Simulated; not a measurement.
# Y2O8In2, PBEsol: a self-consistent calculation at fixed positions

Program: an electronic-structure code (development build), plane waves with its own PAW datasets. The cell is a known structure type with other elements put in, at an estimated volume, with no exact symmetry. It was generated, and needn't be a real material.

## Input

Lengths are in Å, energies in eV and positions fractional. Keys for the starting density, mixing and convergence are left out.

```yaml
crystal:
  lattice:
    - [5.25061473, 0.01667183, 0.00573746]
    - [0.01715276, 5.55111302, 0.06899262]
    - [-0.56351429, 0.06247314, 5.18567231]
  atoms:
    - { symbol: "Y", position: [0.249458, 0.778436, 0.043849] }
    - { symbol: "Y", position: [0.753192, 0.237988, 0.015923] }
    - { symbol: O, position: [0.508601, 0.428059, 0.265475] }
    - { symbol: O, position: [0.004821, 0.427825, 0.727165] }
    - { symbol: O, position: [0.52461, 0.574636, 0.708987] }
    - { symbol: O, position: [0.979717, 0.587391, 0.2557] }
    - { symbol: In, position: [0.239084, 0.27603, 0.474709] }
    - { symbol: In, position: [0.769351, 0.727933, 0.514534] }
    - { symbol: O, position: [0.077384, 0.076212, 0.2398] }
    - { symbol: O, position: [0.437655, 0.074745, 0.74368] }
    - { symbol: O, position: [0.867438, 0.92689, 0.789738] }
    - { symbol: O, position: [0.588751, 0.936784, 0.225924] }
kpoints:
  mp_grid: { grid: [4, 3, 4], shift: [0.0, 0.0, 0.0] }
magnetization:
  spin_polarized: false
scf:
  occupations: { method: fermi_dirac }
  lower_state_search: "off"
hamiltonian:
  pseudopotentials: { kind: paw }
  xc: pbesol
basis:
  ecutwfc: 420
```

## Result

- Free energy: -23126.3667 eV per cell, -1927.1972 eV per atom (its zero depends on the PAW datasets)
- Energy extrapolated to zero smearing: -23126.1098 eV per cell
- Valence electrons: 96
- k-points at the start of the run: 26
- Spin: not polarised

Electrons near each atom are the smooth valence density's integral over a sphere (radii in Å: Y 1.40, O 0.95, In 1.40). The spheres may overlap, only waves up to 11 Å⁻¹ are summed, and the values aren't ionic charges.

| Atom | Electrons |
|---|---|
| Y 1 | 9.05 |
| Y 2 | 9.19 |
| O 3 | 5.59 |
| O 4 | 5.54 |
| O 5 | 5.54 |
| O 6 | 5.64 |
| In 7 | 12.26 |
| In 8 | 12.38 |
| O 9 | 5.80 |
| O 10 | 5.55 |
| O 11 | 5.64 |
| O 12 | 5.66 |

Long-wave Fourier components of the smooth valence density, as its integral over the cell times exp(-iG·r), in electrons:

| h k l | d, Å | Re | Im |
|---|---|---|---|
| 0 1 0 | 5.550 | -0.71 | -0.04 |
| 1 0 0 | 5.220 | 1.04 | 4.01 |
| 0 0 1 | 5.185 | -5.20 | -4.14 |
| 1 0 -1 | 3.893 | 4.52 | 2.71 |
| 0 1 1 | 3.837 | 7.74 | -0.29 |
| 1 1 0 | 3.820 | -10.9 | 0.81 |
| 1 -1 0 | 3.786 | 8.51 | -0.41 |
| 0 1 -1 | 3.743 | 9.45 | 0.74 |
| 1 0 1 | 3.496 | -4.19 | -0.20 |
| 1 -1 -1 | 3.205 | -23.0 | 0.08 |
| 1 1 -1 | 3.169 | 25.5 | 4.00 |
| 1 1 1 | 2.989 | 24.7 | -2.95 |
| 1 -1 1 | 2.928 | -26.5 | 0.92 |
| 0 2 0 | 2.775 | -2.56 | 0.24 |

This state isn't known to be the ground state.
